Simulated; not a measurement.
# PLu, r2SCAN: a self-consistent calculation at fixed positions

Program: an electronic-structure code (development build), plane waves with its own PAW datasets. The cell is a known structure type with other elements put in, at an estimated volume. It was generated, and needn't be a real material.

## Input

Lengths are in Å, energies in eV and positions fractional. Keys for the starting density, mixing and convergence are left out.

```yaml
crystal:
  lattice:
    - [0.0, 2.844299, 2.844299]
    - [2.844299, 0.0, 2.844299]
    - [2.844299, 2.844299, 0.0]
  atoms:
    - { symbol: P, position: [0.5, 0.5, 0.5] }
    - { symbol: Lu, position: [0.0, 0.0, 0.0] }
kpoints:
  mp_grid: { grid: [6, 6, 6], shift: [0.0, 0.0, 0.0] }
magnetization:
  spin_polarized: false
scf:
  occupations: { method: fermi_dirac }
  lower_state_search: "off"
hamiltonian:
  pseudopotentials: { kind: paw }
  xc: r2scan
basis:
  ecutwfc: 500
```

## Result

- Free energy: -15506.3782 eV per cell, -7753.1891 eV per atom (its zero depends on the PAW datasets)
- Energy extrapolated to zero smearing: -15506.3761 eV per cell
- Valence electrons: 30
- k-points at the start of the run: 16
- Spin: not polarised

Electrons near each atom are the smooth valence density's integral over a sphere (radii in Å: P 1.39, Lu 1.40). The spheres may overlap, only waves up to 11 Å⁻¹ are summed, and the values aren't ionic charges.

| Atom | Electrons |
|---|---|
| P 1 | 4.61 |
| Lu 2 | 22.76 |

Long-wave Fourier components of the smooth valence density, as its integral over the cell times exp(-iG·r), in electrons:

| h k l | d, Å | Re | Im |
|---|---|---|---|
| 0 0 1 | 3.284 | 15.8 | 0.00 |
| 0 1 0 | 3.284 | 15.8 | 0.00 |
| 1 0 0 | 3.284 | 15.8 | 0.00 |
| 1 1 1 | 3.284 | 15.8 | 0.00 |
| 0 1 1 | 2.844 | 18.2 | 0.00 |
| 1 0 1 | 2.844 | 18.2 | 0.00 |
| 1 1 0 | 2.844 | 18.2 | 0.00 |
| 0 1 -1 | 2.011 | 12.9 | 0.00 |
| 1 0 -1 | 2.011 | 12.9 | 0.00 |
| 1 1 2 | 2.011 | 12.9 | 0.00 |
| 1 -1 0 | 2.011 | 12.9 | 0.00 |
| 1 2 1 | 2.011 | 12.9 | 0.00 |
| 2 1 1 | 2.011 | 12.9 | 0.00 |
| 0 1 2 | 1.715 | 10.6 | 0.00 |

This state isn't known to be the ground state.
